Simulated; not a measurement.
# Pd2InLu, r2SCAN: a self-consistent calculation at fixed positions

Program: an electronic-structure code (development build), plane waves with its own PAW datasets. The cell is a known structure type with other elements put in, then strained and with its atoms displaced. It was generated, and needn't be a real material.

## Input

Lengths are in Å, energies in eV and positions fractional. Keys for the starting density, mixing and convergence are left out.

```yaml
crystal:
  lattice:
    - [-0.08342, 3.201497, 3.262487]
    - [3.279846, -0.029896, 3.208963]
    - [3.318736, 3.186863, -0.068786]
  atoms:
    - { symbol: Pd, position: [0.256786, 0.242322, 0.19845] }
    - { symbol: Pd, position: [0.826937, 0.679233, 0.785057] }
    - { symbol: In, position: [0.01757, 0.97044, 0.986933] }
    - { symbol: Lu, position: [0.612653, 0.417319, 0.513332] }
kpoints:
  mp_grid: { grid: [5, 5, 5], shift: [0.5, 0.5, 0.5] }
magnetization:
  spin_polarized: false
scf:
  occupations: { method: fermi_dirac, width: 0.0867 }
  lower_state_search: "off"
hamiltonian:
  pseudopotentials: { kind: paw }
  xc: r2scan
basis:
  ecutwfc: 500
```

## Result

- Free energy: -34329.4564 eV per cell, -8582.3641 eV per atom (its zero depends on the PAW datasets)
- Energy extrapolated to zero smearing: -34329.4366 eV per cell
- Valence electrons: 74
- k-points at the start of the run: 63
- Spin: not polarised

Electrons near each atom are the smooth valence density's integral over a sphere (radii in Å: Pd 1.40, In 1.40, Lu 1.40). The spheres may overlap, only waves up to 11 Å⁻¹ are summed, and the values aren't ionic charges.

| Atom | Electrons |
|---|---|
| Pd 1 | 17.56 |
| Pd 2 | 17.56 |
| In 3 | 11.75 |
| Lu 4 | 23.12 |

Long-wave Fourier components of the smooth valence density, as its integral over the cell times exp(-iG·r), in electrons:

| h k l | d, Å | Re | Im |
|---|---|---|---|
| 1 0 0 | 3.835 | 0.11 | 10.1 |
| 0 0 1 | 3.812 | -2.92 | 2.76 |
| 0 1 0 | 3.755 | -13.1 | -9.22 |
| 1 1 1 | 3.709 | -17.5 | 6.29 |
| 0 1 1 | 3.339 | 0.39 | 2.49 |
| 1 1 0 | 3.268 | 0.90 | -2.36 |
| 1 0 1 | 3.209 | -0.65 | -8.41 |
| 1 0 -1 | 2.380 | 35.4 | -15.4 |
| 1 -1 0 | 2.330 | 24.9 | -23.3 |
| 1 1 2 | 2.298 | 33.9 | -2.30 |
| 0 1 -1 | 2.296 | 33.0 | 11.7 |
| 1 2 1 | 2.294 | 36.2 | 10.3 |
| 2 1 1 | 2.284 | 28.6 | -15.0 |
| 1 -1 -1 | 2.030 | -2.61 | 11.0 |

This state isn't known to be the ground state.
